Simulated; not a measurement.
# B6Pd3Pb2, r2SCAN +U: a self-consistent calculation at fixed positions

Program: an electronic-structure code (development build), plane waves with its own PAW datasets. The cell is a known structure type with other elements put in, at an estimated volume. It was generated, and needn't be a real material.

## Input

Lengths are in Å, energies in eV and positions fractional. Keys for the starting density, mixing and convergence are left out.

```yaml
crystal:
  lattice:
    - [4.106045, 4.602439, 0.0]
    - [4.106045, -4.602439, 0.0]
    - [0.0, 0.0, -3.691761]
  atoms:
    - { symbol: B, position: [0.326, 0.326, 0.5] }
    - { symbol: B, position: [0.674, 0.674, 0.5] }
    - { symbol: Pd, position: [0.0, 0.0, 0.5] }
    - { symbol: B, position: [0.391, 0.077, 0.5] }
    - { symbol: B, position: [0.609, 0.923, 0.5] }
    - { symbol: B, position: [0.077, 0.391, 0.5] }
    - { symbol: B, position: [0.923, 0.609, 0.5] }
    - { symbol: Pd, position: [0.2246, 0.2246, 0.0] }
    - { symbol: Pd, position: [0.7754, 0.7754, 0.0] }
    - { symbol: Pb, position: [0.2728, 0.7272, 0.0] }
    - { symbol: Pb, position: [0.7272, 0.2728, 0.0] }
kpoints:
  mp_grid: { grid: [3, 3, 5], shift: [0.5, 0.5, 0.0] }
magnetization:
  spin_polarized: false
scf:
  occupations: { method: methfessel_paxton, width: 0.0364 }
  lower_state_search: "off"
hamiltonian:
  pseudopotentials: { kind: paw }
  xc: r2scan
  hubbard:
    projectors: all-electron-ortho-atomic
    sites: [{ species: Pd, l: d, u_eff: 2.41 }]
basis:
  ecutwfc: 500
```

## Result

- Free energy: -45731.1295 eV per cell, -4157.3754 eV per atom (its zero depends on the PAW datasets)
- Energy extrapolated to zero smearing: -45731.1293 eV per cell
- Valence electrons: 100
- k-points at the start of the run: 12
- Spin: not polarised

Electrons near each atom are the smooth valence density's integral over a sphere (radii in Å: B 1.15, Pd 1.40, Pb 1.40). The spheres may overlap, only waves up to 11 Å⁻¹ are summed, and the values aren't ionic charges.

| Atom | Electrons |
|---|---|
| B 1 | 3.46 |
| B 2 | 3.46 |
| Pd 3 | 17.64 |
| B 4 | 3.10 |
| B 5 | 3.10 |
| B 6 | 3.10 |
| B 7 | 3.10 |
| Pd 8 | 17.95 |
| Pd 9 | 17.95 |
| Pb 10 | 11.98 |
| Pb 11 | 11.98 |

Eigenvalues of the Hubbard occupation matrices (for one spin):

- Pd 3 4d: 0.86 0.92 0.95 0.96 0.97
- Pd 8 4d: 0.86 0.89 0.91 0.95 0.97
- Pd 9 4d: 0.86 0.89 0.91 0.95 0.97

Long-wave Fourier components of the smooth valence density, as its integral over the cell times exp(-iG·r), in electrons:

| h k l | d, Å | Re | Im |
|---|---|---|---|
| 0 1 0 | 6.128 | 16.1 | 0.00 |
| 1 0 0 | 6.128 | 16.1 | 0.00 |
| 1 -1 0 | 4.602 | 25.5 | 0.00 |
| 1 1 0 | 4.106 | -3.43 | 0.00 |
| 0 0 1 | 3.692 | 20.6 | 0.00 |
| 0 1 1 | 3.162 | -9.49 | 0.00 |
| 0 1 -1 | 3.162 | -9.49 | 0.00 |
| 1 0 1 | 3.162 | -9.49 | 0.00 |
| 1 0 -1 | 3.162 | -9.49 | 0.00 |
| 0 2 0 | 3.064 | -24.7 | 0.00 |
| 2 0 0 | 3.064 | -24.7 | 0.00 |
| 1 -1 1 | 2.880 | -2.91 | 0.00 |
| 1 -1 -1 | 2.880 | -2.91 | 0.00 |
| 1 -2 0 | 2.874 | 19.3 | 0.00 |

This state isn't known to be the ground state.
